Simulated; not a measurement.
# Pr2Ru2Si2, PBEsol with spin-orbit coupling: a self-consistent calculation at fixed positions

Program: an electronic-structure code (development build), plane waves with its own PAW datasets. The cell is a known structure type with other elements put in, at an estimated volume. It was generated, and needn't be a real material.

## Input

Lengths are in Å, energies in eV and positions fractional. Keys for the starting density, mixing and convergence are left out.

```yaml
crystal:
  lattice:
    - [2.18556719, 3.78550752, 0.0]
    - [-2.18556719, 3.78550752, 0.0]
    - [0.0, 0.0, 7.56745971]
  atoms:
    - { symbol: Pr, position: [0.0, 0.0, 0.0], spin: 2, spin_axis: [0.0, 0.0, 1.0] }
    - { symbol: Pr, position: [0.0, 0.0, 0.5], spin: -2, spin_axis: [0.0, 0.0, 1.0] }
    - { symbol: Ru, position: [0.3333, 0.3334, 0.25], spin: 2, spin_axis: [0.0, 0.0, 1.0] }
    - { symbol: Ru, position: [0.6666, 0.6667, 0.75], spin: -2, spin_axis: [0.0, 0.0, 1.0] }
    - { symbol: Si, position: [0.3333, 0.3334, 0.75] }
    - { symbol: Si, position: [0.6666, 0.6667, 0.25] }
kpoints:
  mp_grid: { grid: [5, 5, 3], shift: [0.0, 0.0, 0.0] }
magnetization:
  noncollinear: true
  spin_orbit: true
scf:
  occupations: { method: fermi_dirac }
hamiltonian:
  pseudopotentials: { kind: paw_fr }
  xc: pbesol
basis:
  ecutwfc: 420
```

## Result

- Free energy: -26578.2683 eV per cell, -4429.7114 eV per atom (its zero depends on the PAW datasets)
- Energy extrapolated to zero smearing: -26578.0369 eV per cell
- Valence electrons: 66
- k-points at the start of the run: 45
- Spin: spinor wavefunctions
- Total spin moment of the cell: about (0.0, 3.7, 0.0) μB

Electrons near each atom are the smooth valence density's integral over a sphere (radii in Å: Pr 1.40, Ru 1.40, Si 1.40). The spheres may overlap, only waves up to 11 Å⁻¹ are summed, and the values aren't ionic charges. The spin moments are the program's own, under a smooth weight round each atom that overlaps its neighbours', so an atom can show some of a neighbour's spin and they needn't add up to the total.

| Atom | Electrons | Spin moment (x, y, z), μB |
|---|---|---|
| Pr 1 | 10.45 | 0.00, 1.66, -0.08 |
| Pr 2 | 10.45 | 0.00, 1.66, 0.08 |
| Ru 3 | 15.14 | 0.00, -0.09, 0.00 |
| Ru 4 | 15.14 | 0.00, -0.09, 0.00 |
| Si 5 | 3.41 | 0.00, 0.03, 0.00 |
| Si 6 | 3.41 | 0.00, 0.03, 0.00 |

Long-wave Fourier components of the smooth valence density, as its integral over the cell times exp(-iG·r), in electrons:

| h k l | d, Å | Re | Im |
|---|---|---|---|
| 0 1 0 | 3.785 | 1.48 | 0.00 |
| 1 0 0 | 3.785 | 1.48 | 0.00 |
| 1 1 0 | 3.785 | 1.49 | 0.00 |
| 0 0 2 | 3.784 | -12.0 | 0.00 |
| 0 1 1 | 3.385 | -16.0 | 0.01 |
| 0 1 -1 | 3.385 | 16.0 | -0.01 |
| 1 0 1 | 3.385 | -16.0 | -0.01 |
| 1 0 -1 | 3.385 | 16.0 | 0.01 |
| 1 1 1 | 3.385 | 16.0 | 0.00 |
| 1 1 -1 | 3.385 | -16.0 | 0.00 |
| 0 1 2 | 2.676 | 18.6 | 0.00 |
| 0 1 -2 | 2.676 | 18.6 | 0.00 |
| 1 0 2 | 2.676 | 18.6 | 0.00 |
| 1 0 -2 | 2.676 | 18.6 | 0.00 |

This state isn't known to be the ground state. An open f shell has many self-consistent states, and a run often ends in a higher one.
